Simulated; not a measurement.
# Pb4O14N4F4, r2SCAN: a self-consistent calculation at fixed positions

Program: an electronic-structure code (development build), plane waves with its own PAW datasets. The cell is strained, with displaced atoms. It was generated, and needn't be a real material.

## Input

Lengths are in Å, energies in eV and positions fractional. Keys for the starting density, mixing and convergence are left out.

```yaml
crystal:
  lattice:
    - [-5.1842, 0.007178, 0.067927]
    - [-0.128959, -0.141288, 9.712291]
    - [-0.042691, 7.164034, 2.319711]
  atoms:
    - { symbol: Pb, position: [0.997695, 0.058744, 0.757784] }
    - { symbol: Pb, position: [0.000682, 0.559849, 0.760236] }
    - { symbol: Pb, position: [0.995432, 0.440022, 0.244891] }
    - { symbol: Pb, position: [0.000887, 0.936761, 0.239518] }
    - { symbol: O, position: [0.506558, 0.139649, 0.767728] }
    - { symbol: O, position: [0.497128, 0.645381, 0.767554] }
    - { symbol: O, position: [0.499151, 0.025958, 0.2374] }
    - { symbol: O, position: [0.503359, 0.526808, 0.231481] }
    - { symbol: O, position: [0.288743, 0.33931, 0.62331] }
    - { symbol: O, position: [0.287722, 0.837938, 0.624881] }
    - { symbol: O, position: [0.713057, 0.151878, 0.375307] }
    - { symbol: O, position: [0.714883, 0.654312, 0.369769] }
    - { symbol: O, position: [0.713195, 0.338497, 0.625694] }
    - { symbol: O, position: [0.712271, 0.835812, 0.62399] }
    - { symbol: O, position: [0.291392, 0.150736, 0.377668] }
    - { symbol: O, position: [0.286728, 0.647794, 0.380542] }
    - { symbol: "N", position: [0.491821, 0.274762, 0.678382] }
    - { symbol: "N", position: [0.499881, 0.775237, 0.672226] }
    - { symbol: "N", position: [0.500762, 0.113969, 0.321823] }
    - { symbol: "N", position: [0.504583, 0.613804, 0.324297] }
    - { symbol: F, position: [0.746501, 0.386696, 0.001132] }
    - { symbol: F, position: [0.751599, 0.885762, 0.000509] }
    - { symbol: F, position: [0.246256, 0.384635, 0.998107] }
    - { symbol: F, position: [0.256607, 0.882691, 0.000497] }
    - { symbol: O, position: [0.000149, 0.141176, 0.001002] }
    - { symbol: O, position: [0.001443, 0.641672, 0.003216] }
kpoints:
  mp_grid: { grid: [4, 2, 3], shift: [0.5, 0.0, 0.5] }
magnetization:
  spin_polarized: false
scf:
  occupations: { method: fermi_dirac, width: 0.0392 }
  lower_state_search: "off"
hamiltonian:
  pseudopotentials: { kind: paw }
  xc: r2scan
basis:
  ecutwfc: 500
```

## Result

- Free energy: -60390.3761 eV per cell, -2322.7068 eV per atom (its zero depends on the PAW datasets)
- Energy extrapolated to zero smearing: -60390.2866 eV per cell
- Valence electrons: 188
- k-points at the start of the run: 12
- Spin: not polarised

Electrons near each atom are the smooth valence density's integral over a sphere (radii in Å: Pb 1.40, O 0.95, N 1.02, F 0.96). The spheres may overlap, only waves up to 11 Å⁻¹ are summed, and the values aren't ionic charges.

| Atom | Electrons |
|---|---|
| Pb 1 | 11.73 |
| Pb 2 | 11.74 |
| Pb 3 | 11.73 |
| Pb 4 | 11.74 |
| O 5 | 5.88 |
| O 6 | 5.95 |
| O 7 | 6.07 |
| O 8 | 5.98 |
| O 9 | 6.02 |
| O 10 | 5.98 |
| O 11 | 5.92 |
| O 12 | 5.97 |
| O 13 | 5.83 |
| O 14 | 5.95 |
| O 15 | 6.00 |
| O 16 | 5.93 |
| N 17 | 6.50 |
| N 18 | 6.71 |
| N 19 | 6.87 |
| N 20 | 6.68 |
| F 21 | 6.60 |
| F 22 | 6.61 |
| F 23 | 6.62 |
| F 24 | 6.61 |
| O 25 | 5.41 |
| O 26 | 5.41 |

Long-wave Fourier components of the smooth valence density, as its integral over the cell times exp(-iG·r), in electrons:

| h k l | d, Å | Re | Im |
|---|---|---|---|
| 0 1 0 | 9.281 | -0.10 | 0.65 |
| 0 0 1 | 7.197 | 3.33 | -0.20 |
| 0 1 1 | 6.725 | 0.22 | 0.42 |
| 1 0 0 | 5.183 | 5.83 | 0.54 |
| 0 1 -1 | 5.018 | -0.18 | 0.00 |
| 0 2 0 | 4.641 | 15.6 | -4.70 |
| 1 1 0 | 4.572 | -0.25 | 0.16 |
| 0 2 1 | 4.558 | 15.9 | -4.58 |
| 1 -1 0 | 4.479 | -0.60 | -0.11 |
| 1 0 1 | 4.213 | 24.0 | 0.14 |
| 1 0 -1 | 4.199 | 22.5 | 0.40 |
| 1 1 1 | 4.147 | -0.14 | 0.33 |
| 1 -1 -1 | 4.065 | 1.29 | -0.04 |
| 0 1 2 | 3.747 | 0.48 | -0.49 |

This state isn't known to be the ground state.
